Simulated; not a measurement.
# Pd, PBE: a self-consistent calculation at fixed positions

Program: an electronic-structure code (development build), plane waves with its own PAW datasets. The system is an isolated atom, molecule or cluster in a periodic box.

## Input

Lengths are in Å, energies in eV and positions fractional. Keys for the starting density, mixing and convergence are left out.

```yaml
crystal:
  lattice:
    - [9.600822, 0.0, 0.0]
    - [0.0, 9.739505, 0.0]
    - [0.0, 0.0, 9.371022]
  atoms:
    - { symbol: Pd, position: [0.5, 0.5, 0.5], spin: 2.0 }
kpoints:
  mp_grid: { grid: [1, 1, 1], shift: [0.0, 0.0, 0.0] }
magnetization:
  spin_polarized: true
scf:
  occupations: { method: gaussian, width: 0.0384 }
hamiltonian:
  pseudopotentials: { kind: paw }
  xc: pbe
basis:
  ecutwfc: 420
```

## Result

- Free energy: -6969.1386 eV per cell, -6969.1386 eV per atom (its zero depends on the PAW datasets)
- Energy extrapolated to zero smearing: -6969.1386 eV per cell
- Valence electrons: 18
- k-points at the start of the run: 1
- Spin: collinear, with every site's spin moment under 0.01 μB

Electrons near each atom are the smooth valence density's integral over a sphere (radii in Å: Pd 1.40). The spheres may overlap, only waves up to 11 Å⁻¹ are summed, and the values aren't ionic charges.

| Atom | Electrons |
|---|---|
| Pd 1 | 17.00 |

Long-wave Fourier components of the smooth valence density, as its integral over the cell times exp(-iG·r), in electrons:

| h k l | d, Å | Re | Im |
|---|---|---|---|
| 0 1 0 | 9.739 | -17.2 | 0.00 |
| 1 0 0 | 9.601 | -17.2 | 0.00 |
| 0 0 1 | 9.371 | -17.1 | 0.00 |
| 1 1 0 | 6.837 | 16.5 | 0.00 |
| 1 -1 0 | 6.837 | 16.5 | 0.00 |
| 0 1 1 | 6.753 | 16.4 | 0.00 |
| 0 1 -1 | 6.753 | 16.4 | 0.00 |
| 1 0 1 | 6.706 | 16.4 | 0.00 |
| 1 0 -1 | 6.706 | 16.4 | 0.00 |
| 1 1 1 | 5.523 | -15.7 | 0.00 |
| 1 1 -1 | 5.523 | -15.7 | 0.00 |
| 1 -1 1 | 5.523 | -15.7 | 0.00 |
| 1 -1 -1 | 5.523 | -15.7 | 0.00 |
| 0 2 0 | 4.870 | 15.2 | 0.00 |

This state isn't known to be the ground state.
